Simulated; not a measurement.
# Zr2Fe4, PBEsol: a self-consistent calculation at fixed positions

Program: an electronic-structure code (development build), plane waves with its own PAW datasets. The cell is a known structure type with other elements put in, then strained and with its atoms displaced. It was generated, and needn't be a real material.

## Input

Lengths are in Å, energies in eV and positions fractional. Keys for the starting density, mixing and convergence are left out.

```yaml
crystal:
  lattice:
    - [-0.076191, 3.270716, 3.426409]
    - [3.231241, -0.004158, 3.354376]
    - [3.327808, 3.29525, -0.100724]
  atoms:
    - { symbol: Zr, position: [0.98752, 0.009488, 0.005531] }
    - { symbol: Zr, position: [0.254535, 0.236694, 0.263077] }
    - { symbol: Fe, position: [0.64235, 0.634869, 0.60841], spin: 4, spin_axis: [0.53732, 0.80223, 0.2602] }
    - { symbol: Fe, position: [0.120234, 0.630067, 0.637957], spin: 4, spin_axis: [-0.80765, -0.40275, 0.4307] }
    - { symbol: Fe, position: [0.630794, 0.631941, 0.12278], spin: 4, spin_axis: [0.53732, 0.80223, 0.2602] }
    - { symbol: Fe, position: [0.637366, 0.120698, 0.633616], spin: 4, spin_axis: [-0.80765, -0.40275, 0.4307] }
kpoints:
  mp_grid: { grid: [5, 5, 5], shift: [0.0, 0.0, 0.5] }
magnetization:
  noncollinear: true
  spin_orbit: false
scf:
  occupations: { method: fermi_dirac }
hamiltonian:
  pseudopotentials: { kind: paw }
  xc: pbesol
basis:
  ecutwfc: 420
```

## Result

- Free energy: -26053.9813 eV per cell, -4342.3302 eV per atom (its zero depends on the PAW datasets)
- Energy extrapolated to zero smearing: -26053.8636 eV per cell
- Valence electrons: 88
- k-points at the start of the run: 63
- Spin: spinor wavefunctions
- Total spin moment of the cell: about (-1.2, 1.6, 2.8) μB

Electrons near each atom are the smooth valence density's integral over a sphere (radii in Å: Zr 1.40, Fe 1.40). The spheres may overlap, only waves up to 11 Å⁻¹ are summed, and the values aren't ionic charges. The spin moments are the program's own, under a smooth weight round each atom that overlaps its neighbours', so an atom can show some of a neighbour's spin and they needn't add up to the total.

| Atom | Electrons | Spin moment (x, y, z), μB |
|---|---|---|
| Zr 1 | 10.48 | 0.06, -0.08, -0.14 |
| Zr 2 | 10.47 | 0.06, -0.08, -0.14 |
| Fe 3 | 16.52 | -0.37, 0.49, 0.89 |
| Fe 4 | 16.47 | -0.33, 0.43, 0.79 |
| Fe 5 | 16.47 | -0.31, 0.40, 0.73 |
| Fe 6 | 16.53 | -0.37, 0.48, 0.88 |

Long-wave Fourier components of the smooth valence density, as its integral over the cell times exp(-iG·r), in electrons:

| h k l | d, Å | Re | Im |
|---|---|---|---|
| 0 0 1 | 3.946 | -10.8 | 10.8 |
| 1 0 0 | 3.908 | -8.50 | 13.5 |
| 0 1 0 | 3.801 | -8.50 | 11.7 |
| 1 1 1 | 3.795 | -12.1 | -8.98 |
| 1 1 0 | 3.437 | -2.44 | -0.05 |
| 0 1 1 | 3.314 | -0.20 | -0.56 |
| 1 0 1 | 3.285 | -0.72 | 1.13 |
| 1 0 -1 | 2.449 | 8.82 | -2.22 |
| 0 1 -1 | 2.385 | 8.46 | -0.77 |
| 2 1 1 | 2.365 | 8.44 | -0.52 |
| 1 1 2 | 2.340 | 8.07 | -3.63 |
| 1 2 1 | 2.327 | 8.23 | -0.26 |
| 1 -1 0 | 2.326 | 8.24 | 0.14 |
| 1 1 -1 | 2.093 | 18.1 | -14.2 |

This state isn't known to be the ground state.
